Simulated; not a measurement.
# ScSi2N2, a composed functional: a self-consistent calculation at fixed positions

Program: an electronic-structure code (development build), plane waves with its own PAW datasets. The cell is a known structure type with other elements put in, then strained and with its atoms displaced. It was generated, and needn't be a real material.

## Input

Lengths are in Å, energies in eV and positions fractional. Keys for the starting density, mixing and convergence are left out.

```yaml
crystal:
  lattice:
    - [0.104027, 3.818512, -0.003004]
    - [3.797811, 0.104027, -0.006993]
    - [1.959097, 1.964782, -4.435799]
  atoms:
    - { symbol: Sc, position: [0.993202, 0.952017, 0.026071] }
    - { symbol: Si, position: [0.376554, 0.413112, 0.237492] }
    - { symbol: Si, position: [0.624954, 0.623582, 0.73036] }
    - { symbol: "N", position: [0.77861, 0.262468, 0.476319] }
    - { symbol: "N", position: [0.211913, 0.704977, 0.511651] }
kpoints:
  mp_grid: { grid: [5, 5, 4], shift: [0.0, 0.5, 0.0] }
magnetization:
  spin_polarized: false
scf:
  occupations: { method: fermi_dirac }
  lower_state_search: "off"
hamiltonian:
  pseudopotentials: { kind: paw }
  xc: { exchange: r2scan, correlation: pbe }
basis:
  ecutwfc: 500
```

## Result

- Free energy: -4186.4181 eV per cell, -837.2836 eV per atom (its zero depends on the PAW datasets)
- Energy extrapolated to zero smearing: -4186.3879 eV per cell
- Valence electrons: 29
- k-points at the start of the run: 51
- Spin: not polarised

Electrons near each atom are the smooth valence density's integral over a sphere (radii in Å: Sc 1.40, Si 1.40, N 1.02). The spheres may overlap, only waves up to 11 Å⁻¹ are summed, and the values aren't ionic charges.

| Atom | Electrons |
|---|---|
| Sc 1 | 9.48 |
| Si 2 | 3.68 |
| Si 3 | 3.56 |
| N 4 | 4.74 |
| N 5 | 4.78 |

Long-wave Fourier components of the smooth valence density, as its integral over the cell times exp(-iG·r), in electrons:

| h k l | d, Å | Re | Im |
|---|---|---|---|
| 0 0 1 | 4.431 | -0.22 | -1.69 |
| 1 0 1 | 3.505 | 4.10 | -1.10 |
| 1 0 0 | 3.502 | 6.40 | 0.32 |
| 0 1 1 | 3.492 | 5.67 | 1.09 |
| 0 1 0 | 3.483 | 2.96 | 2.24 |
| 1 1 1 | 2.766 | 1.17 | -0.04 |
| 1 -1 0 | 2.619 | 0.39 | -0.82 |
| 1 1 2 | 2.350 | 10.1 | 1.17 |
| 1 1 0 | 2.343 | 9.75 | 2.31 |
| 1 0 2 | 2.337 | 4.98 | -1.36 |
| 0 1 2 | 2.335 | 5.60 | -0.03 |
| 1 0 -1 | 2.334 | 3.41 | 1.02 |
| 0 1 -1 | 2.327 | 6.11 | 2.28 |
| 1 -1 -1 | 2.256 | 9.67 | -0.99 |

This state isn't known to be the ground state.
